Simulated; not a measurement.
# HNa3F8, r2SCAN: a self-consistent calculation at fixed positions

Program: an electronic-structure code (development build), plane waves with its own PAW datasets. The cell is a known structure type with other elements put in, at an estimated volume. It was generated, and needn't be a real material.

## Input

Lengths are in Å, energies in eV and positions fractional. Keys for the starting density, mixing and convergence are left out.

```yaml
crystal:
  lattice:
    - [0.0, 5.266269, 0.0]
    - [5.266269, 0.0, 0.0]
    - [2.633135, 2.633135, -5.2586]
  atoms:
    - { symbol: H, position: [0.0, 0.0, 0.0] }
    - { symbol: Na, position: [0.75, 0.25, 0.5] }
    - { symbol: Na, position: [0.25, 0.75, 0.5] }
    - { symbol: F, position: [0.3489, 0.3489, 0.7748] }
    - { symbol: F, position: [0.3489, 0.8763, 0.7748] }
    - { symbol: F, position: [0.8763, 0.8763, 0.7748] }
    - { symbol: F, position: [0.8763, 0.3489, 0.7748] }
    - { symbol: F, position: [0.6511, 0.1237, 0.2252] }
    - { symbol: F, position: [0.6511, 0.6511, 0.2252] }
    - { symbol: F, position: [0.1237, 0.6511, 0.2252] }
    - { symbol: F, position: [0.1237, 0.1237, 0.2252] }
    - { symbol: Na, position: [0.5, 0.5, 0.0] }
kpoints:
  mp_grid: { grid: [4, 4, 4], shift: [0.0, 0.0, 0.5] }
magnetization:
  spin_polarized: false
scf:
  occupations: { method: cold, width: 0.0185 }
  lower_state_search: "off"
hamiltonian:
  pseudopotentials: { kind: paw }
  xc: r2scan
basis:
  ecutwfc: 500
```

## Result

- Free energy: -10949.8957 eV per cell, -912.4913 eV per atom (its zero depends on the PAW datasets)
- Energy extrapolated to zero smearing: -10949.8951 eV per cell
- Valence electrons: 84
- k-points at the start of the run: 11
- Spin: not polarised

Electrons near each atom are the smooth valence density's integral over a sphere (radii in Å: H 0.66, Na 1.40, F 0.96). The spheres may overlap, only waves up to 11 Å⁻¹ are summed, and the values aren't ionic charges.

| Atom | Electrons |
|---|---|
| H 1 | 0.18 |
| Na 2 | 8.37 |
| Na 3 | 8.37 |
| F 4 | 6.50 |
| F 5 | 6.50 |
| F 6 | 6.50 |
| F 7 | 6.50 |
| F 8 | 6.50 |
| F 9 | 6.50 |
| F 10 | 6.50 |
| F 11 | 6.50 |
| Na 12 | 8.50 |

Long-wave Fourier components of the smooth valence density, as its integral over the cell times exp(-iG·r), in electrons:

| h k l | d, Å | Re | Im |
|---|---|---|---|
| 0 0 1 | 5.259 | 0.85 | 0.00 |
| 1 0 1 | 4.709 | -3.82 | 0.00 |
| 0 1 0 | 4.709 | -3.82 | 0.00 |
| 0 1 1 | 4.709 | -3.82 | 0.00 |
| 1 0 0 | 4.709 | -3.82 | 0.00 |
| 1 1 1 | 3.724 | -6.48 | 0.00 |
| 1 -1 0 | 3.724 | -6.48 | 0.00 |
| 1 1 2 | 3.039 | 20.5 | 0.00 |
| 1 -1 1 | 3.039 | 20.5 | 0.00 |
| 1 -1 -1 | 3.039 | 20.5 | 0.00 |
| 1 1 0 | 3.039 | 20.5 | 0.00 |
| 1 0 2 | 2.918 | -8.29 | 0.00 |
| 0 1 2 | 2.918 | -8.29 | 0.00 |
| 0 1 -1 | 2.918 | -8.29 | 0.00 |

This state isn't known to be the ground state.
